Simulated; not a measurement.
# Ba2As2S2O2, PBE: a self-consistent calculation at fixed positions

Program: an electronic-structure code (development build), plane waves with its own PAW datasets. The cell is a known structure type with other elements put in, then strained and with its atoms displaced. It was generated, and needn't be a real material.

## Input

Lengths are in Å, energies in eV and positions fractional. Keys for the starting density, mixing and convergence are left out.

```yaml
crystal:
  lattice:
    - [4.114404, -0.042286, -0.00029]
    - [2.125798, -6.672718, -0.011217]
    - [0.000447, -0.010539, -6.410525]
  atoms:
    - { symbol: Ba, position: [0.382889, 0.239469, 0.720214] }
    - { symbol: Ba, position: [0.649635, 0.757071, 0.244684] }
    - { symbol: As, position: [0.093614, 0.796322, 0.763188] }
    - { symbol: As, position: [0.857556, 0.194456, 0.273242] }
    - { symbol: S, position: [0.670912, 0.622399, 0.717592] }
    - { symbol: S, position: [0.342484, 0.375433, 0.255046] }
    - { symbol: O, position: [0.989271, 0.003225, 0.987802] }
    - { symbol: O, position: [0.011453, 0.997244, 0.519713] }
kpoints:
  mp_grid: { grid: [5, 3, 3], shift: [0.5, 0.5, 0.5] }
magnetization:
  spin_polarized: false
scf:
  occupations: { method: fermi_dirac }
  lower_state_search: "off"
hamiltonian:
  pseudopotentials: { kind: paw }
  xc: pbe
basis:
  ecutwfc: 420
```

## Result

- Free energy: -24553.7665 eV per cell, -3069.2208 eV per atom (its zero depends on the PAW datasets)
- Energy extrapolated to zero smearing: -24553.7115 eV per cell
- Valence electrons: 74
- k-points at the start of the run: 23
- Spin: not polarised

Electrons near each atom are the smooth valence density's integral over a sphere (radii in Å: Ba 1.40, As 1.40, S 1.32, O 0.95). The spheres may overlap, only waves up to 11 Å⁻¹ are summed, and the values aren't ionic charges.

| Atom | Electrons |
|---|---|
| Ba 1 | 7.36 |
| Ba 2 | 7.34 |
| As 3 | 14.22 |
| As 4 | 14.27 |
| S 5 | 5.42 |
| S 6 | 5.50 |
| O 7 | 5.55 |
| O 8 | 5.58 |

Long-wave Fourier components of the smooth valence density, as its integral over the cell times exp(-iG·r), in electrons:

| h k l | d, Å | Re | Im |
|---|---|---|---|
| 0 1 0 | 6.651 | 13.4 | 0.14 |
| 0 0 1 | 6.410 | -3.16 | 1.00 |
| 0 1 1 | 4.623 | -16.9 | 3.80 |
| 0 1 -1 | 4.608 | 17.8 | 2.73 |
| 1 1 0 | 3.953 | 20.5 | 4.40 |
| 1 0 0 | 3.907 | 16.5 | 3.46 |
| 1 1 1 | 3.366 | -9.34 | 0.88 |
| 1 1 -1 | 3.363 | 9.10 | 2.07 |
| 1 0 -1 | 3.338 | -14.2 | -3.73 |
| 1 0 1 | 3.335 | 15.5 | 1.94 |
| 0 2 0 | 3.325 | -15.4 | -1.29 |
| 0 0 2 | 3.205 | -23.9 | 1.64 |
| 1 2 0 | 3.047 | 14.0 | -1.32 |
| 1 -1 0 | 2.985 | 10.7 | -1.74 |

This state isn't known to be the ground state.
